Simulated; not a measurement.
# F6MnRb2Na, PBE +U: a self-consistent calculation at fixed positions

Program: an electronic-structure code (development build), plane waves with its own PAW datasets. The cell matches entry 1532271 of the Crystallography Open Database, at 0.990 times its volume per atom.

## Input

Lengths are in Å, energies in eV and positions fractional. Keys for the starting density, mixing and convergence are left out.

```yaml
crystal:
  lattice:
    - [-2.9474571, 2.9474571, 4.31529644]
    - [2.9474571, -2.9474571, 4.31529644]
    - [2.9474571, 2.9474571, -4.31529644]
  atoms:
    - { symbol: F, position: [0.231, 0.231, 0.0] }
    - { symbol: F, position: [0.769, 0.769, 0.0] }
    - { symbol: Mn, position: [0.0, 0.0, 0.0], spin: 4.5 }
    - { symbol: Rb, position: [0.75, 0.25, 0.5] }
    - { symbol: Rb, position: [0.25, 0.75, 0.5] }
    - { symbol: F, position: [0.221, 0.221, 0.442] }
    - { symbol: F, position: [0.221, 0.779, 0.0] }
    - { symbol: F, position: [0.779, 0.779, 0.558] }
    - { symbol: F, position: [0.779, 0.221, 0.0] }
    - { symbol: Na, position: [0.5, 0.5, 0.0] }
kpoints:
  mp_grid: { grid: [4, 4, 4], shift: [0.0, 0.0, 0.0] }
magnetization:
  spin_polarized: true
scf:
  occupations: { method: fermi_dirac }
  lower_state_search: "off"
hamiltonian:
  pseudopotentials: { kind: paw }
  xc: pbe
  hubbard:
    projectors: all-electron-ortho-atomic
    sites: [{ species: Mn, l: d, u_eff: 2.02 }]
basis:
  ecutwfc: 420
```

## Result

- Free energy: -16779.5295 eV per cell, -1677.9530 eV per atom (its zero depends on the PAW datasets)
- Energy extrapolated to zero smearing: -16779.5284 eV per cell
- Valence electrons: 84
- k-points at the start of the run: 36 (the crystal's symmetry wasn't imposed)
- Spin: collinear
- Total spin moment of the cell: about 4.0 μB

Electrons near each atom are the smooth valence density's integral over a sphere (radii in Å: F 0.96, Mn 1.40, Rb 1.40, Na 1.40). The spheres may overlap, only waves up to 11 Å⁻¹ are summed, and the values aren't ionic charges. The spin moments are the program's own, from other spheres that don't overlap.

| Atom | Electrons | Spin moment, μB |
|---|---|---|
| F 1 | 6.73 | 0.07 |
| F 2 | 6.73 | 0.07 |
| Mn 3 | 15.67 | 3.18 |
| Rb 4 | 7.47 | 0.00 |
| Rb 5 | 7.47 | 0.00 |
| F 6 | 6.75 | 0.02 |
| F 7 | 6.75 | 0.02 |
| F 8 | 6.75 | 0.02 |
| F 9 | 6.75 | 0.02 |
| Na 10 | 8.37 | 0.00 |

Eigenvalues of the Hubbard occupation matrices (spin up; spin down):

- Mn 3 3d: 0.34 0.99 0.99 1.00 1.00; 0.08 0.08 0.10 0.17 0.23

Long-wave Fourier components of the smooth valence density, as the integral over the cell of the density times exp(-iG·r), in electrons:

| h k l | d, Å | Re | Im |
|---|---|---|---|
| 0 1 0 | 4.868 | 11.0 | 0.00 |
| 0 1 -1 | 4.868 | 11.0 | 0.00 |
| 1 0 0 | 4.868 | 11.0 | 0.00 |
| 1 0 -1 | 4.868 | 11.0 | 0.00 |
| 1 1 -1 | 4.315 | 20.4 | 0.00 |
| 0 0 1 | 4.168 | 21.1 | 0.00 |
| 1 -1 0 | 4.168 | 21.1 | 0.00 |
| 0 2 -1 | 2.998 | 15.1 | 0.00 |
| 1 1 0 | 2.998 | 15.1 | 0.00 |
| 1 1 -2 | 2.998 | 15.1 | 0.00 |
| 2 0 -1 | 2.998 | 15.1 | 0.00 |
| 1 -1 1 | 2.947 | 15.4 | 0.00 |
| 1 -1 -1 | 2.947 | 15.4 | 0.00 |
| 2 1 -2 | 2.585 | 3.11 | 0.00 |

This state isn't known to be the ground state.
